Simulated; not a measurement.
# SSr, a composed functional: a self-consistent calculation at fixed positions

Program: an electronic-structure code (development build), plane waves with its own PAW datasets. The system is an isolated atom, molecule or cluster in a periodic box.

## Input

Lengths are in Å, energies in eV and positions fractional. Keys for the starting density, mixing and convergence are left out.

```yaml
crystal:
  lattice:
    - [10.899664, 0.0, 0.0]
    - [0.0, 13.466774, 0.0]
    - [0.0, 0.0, 11.990019]
  atoms:
    - { symbol: S, position: [0.296854, 0.593987, 0.933254] }
    - { symbol: Sr, position: [0.104277, 0.471028, 0.82886] }
kpoints:
  mp_grid: { grid: [1, 1, 1], shift: [0.0, 0.0, 0.0] }
magnetization:
  spin_polarized: false
scf:
  occupations: { method: gaussian, width: 0.0157 }
  lower_state_search: "off"
hamiltonian:
  pseudopotentials: { kind: paw }
  xc: { exchange: slater, correlation: none }
basis:
  ecutwfc: 420
```

## Result

- Free energy: -4183.6917 eV per cell, -2091.8459 eV per atom (its zero depends on the PAW datasets)
- Energy extrapolated to zero smearing: -4183.6917 eV per cell
- Valence electrons: 16
- k-points at the start of the run: 1
- Spin: not polarised

Electrons near each atom are the smooth valence density's integral over a sphere (radii in Å: S 1.32, Sr 1.40). The spheres may overlap, only waves up to 11 Å⁻¹ are summed, and the values aren't ionic charges.

| Atom | Electrons |
|---|---|
| S 1 | 4.91 |
| Sr 2 | 7.91 |

Long-wave Fourier components of the smooth valence density, as its integral over the cell times exp(-iG·r), in electrons:

| h k l | d, Å | Re | Im |
|---|---|---|---|
| 0 1 0 | 13.467 | -14.0 | 1.99 |
| 0 0 1 | 11.990 | 9.94 | 10.3 |
| 1 0 0 | 10.900 | 5.00 | -11.3 |
| 0 1 1 | 8.955 | -8.58 | -6.96 |
| 0 1 -1 | 8.955 | -8.44 | 11.6 |
| 1 1 0 | 8.472 | -2.67 | 7.70 |
| 1 -1 0 | 8.472 | -7.27 | 11.8 |
| 1 0 1 | 8.065 | 8.28 | -2.61 |
| 1 0 -1 | 8.065 | -5.11 | -12.5 |
| 1 1 1 | 6.919 | -4.04 | 0.86 |
| 1 1 -1 | 6.919 | 5.18 | 9.39 |
| 1 -1 1 | 6.919 | -11.3 | 2.31 |
| 1 -1 -1 | 6.919 | 3.35 | 12.9 |
| 0 2 0 | 6.733 | 9.46 | -2.29 |

This state isn't known to be the ground state.
